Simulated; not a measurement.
# VK3O8C, PBE: a self-consistent calculation at fixed positions

Program: an electronic-structure code (development build), plane waves with its own PAW datasets. The cell is disordered. It was generated, and needn't be a real material.

## Input

Lengths are in Å, energies in eV and positions fractional. Keys for the starting density, mixing and convergence are left out.

```yaml
crystal:
  lattice:
    - [4.904247, 0.252468, -0.073217]
    - [-1.202366, 6.389424, 0.575093]
    - [0.674592, 1.645173, 6.788806]
  atoms:
    - { symbol: V, position: [0.842289, 0.045007, 0.989186] }
    - { symbol: K, position: [0.397869, 0.464741, 0.50958] }
    - { symbol: K, position: [0.193026, 0.897816, 0.652345] }
    - { symbol: K, position: [0.671959, 0.503179, 0.010465] }
    - { symbol: O, position: [0.627355, 0.064798, 0.299319] }
    - { symbol: O, position: [0.021271, 0.680683, 0.285405] }
    - { symbol: O, position: [0.887911, 0.358802, 0.399879] }
    - { symbol: O, position: [0.699773, 0.145765, 0.638688] }
    - { symbol: O, position: [0.437094, 0.17832, 0.872778] }
    - { symbol: O, position: [0.340627, 0.866891, 0.280562] }
    - { symbol: O, position: [0.345634, 0.889943, 0.015347] }
    - { symbol: O, position: [0.788527, 0.826766, 0.396648] }
    - { symbol: C, position: [0.07995, 0.109856, 0.267604] }
kpoints:
  mp_grid: { grid: [4, 3, 3], shift: [0.5, 0.0, 0.5] }
magnetization:
  spin_polarized: false
scf:
  occupations: { method: fermi_dirac }
  lower_state_search: "off"
hamiltonian:
  pseudopotentials: { kind: paw }
  xc: pbe
basis:
  ecutwfc: 420
```

## Result

- Free energy: -12287.9926 eV per cell, -945.2302 eV per atom (its zero depends on the PAW datasets)
- Energy extrapolated to zero smearing: -12287.7853 eV per cell
- Valence electrons: 92
- k-points at the start of the run: 18
- Spin: not polarised

Electrons near each atom are the smooth valence density's integral over a sphere (radii in Å: V 1.40, K 1.40, O 0.95, C 1.06). The spheres may overlap, only waves up to 11 Å⁻¹ are summed, and the values aren't ionic charges.

| Atom | Electrons |
|---|---|
| V 1 | 11.50 |
| K 2 | 7.88 |
| K 3 | 7.87 |
| K 4 | 7.83 |
| O 5 | 5.35 |
| O 6 | 5.32 |
| O 7 | 5.29 |
| O 8 | 5.31 |
| O 9 | 5.36 |
| O 10 | 5.33 |
| O 11 | 5.33 |
| O 12 | 5.33 |
| C 13 | 3.01 |

Long-wave Fourier components of the smooth valence density, as its integral over the cell times exp(-iG·r), in electrons:

| h k l | d, Å | Re | Im |
|---|---|---|---|
| 0 0 1 | 6.634 | -0.74 | -11.9 |
| 0 1 0 | 6.140 | 20.5 | -0.93 |
| 0 1 1 | 5.437 | 18.7 | -0.99 |
| 1 0 0 | 4.817 | -3.39 | 8.80 |
| 1 0 1 | 4.190 | 1.55 | -0.99 |
| 1 -1 0 | 4.151 | -9.70 | -4.90 |
| 0 1 -1 | 3.933 | -0.02 | -3.30 |
| 1 -1 -1 | 3.671 | -2.40 | -6.91 |
| 1 0 -1 | 3.660 | -6.76 | 11.5 |
| 1 1 1 | 3.543 | -0.94 | 0.24 |
| 1 1 0 | 3.510 | 13.1 | 4.87 |
| 0 1 2 | 3.398 | -5.59 | -5.68 |
| 1 -1 1 | 3.384 | 6.07 | 2.26 |
| 0 0 2 | 3.317 | 9.84 | 9.42 |

This state isn't known to be the ground state.
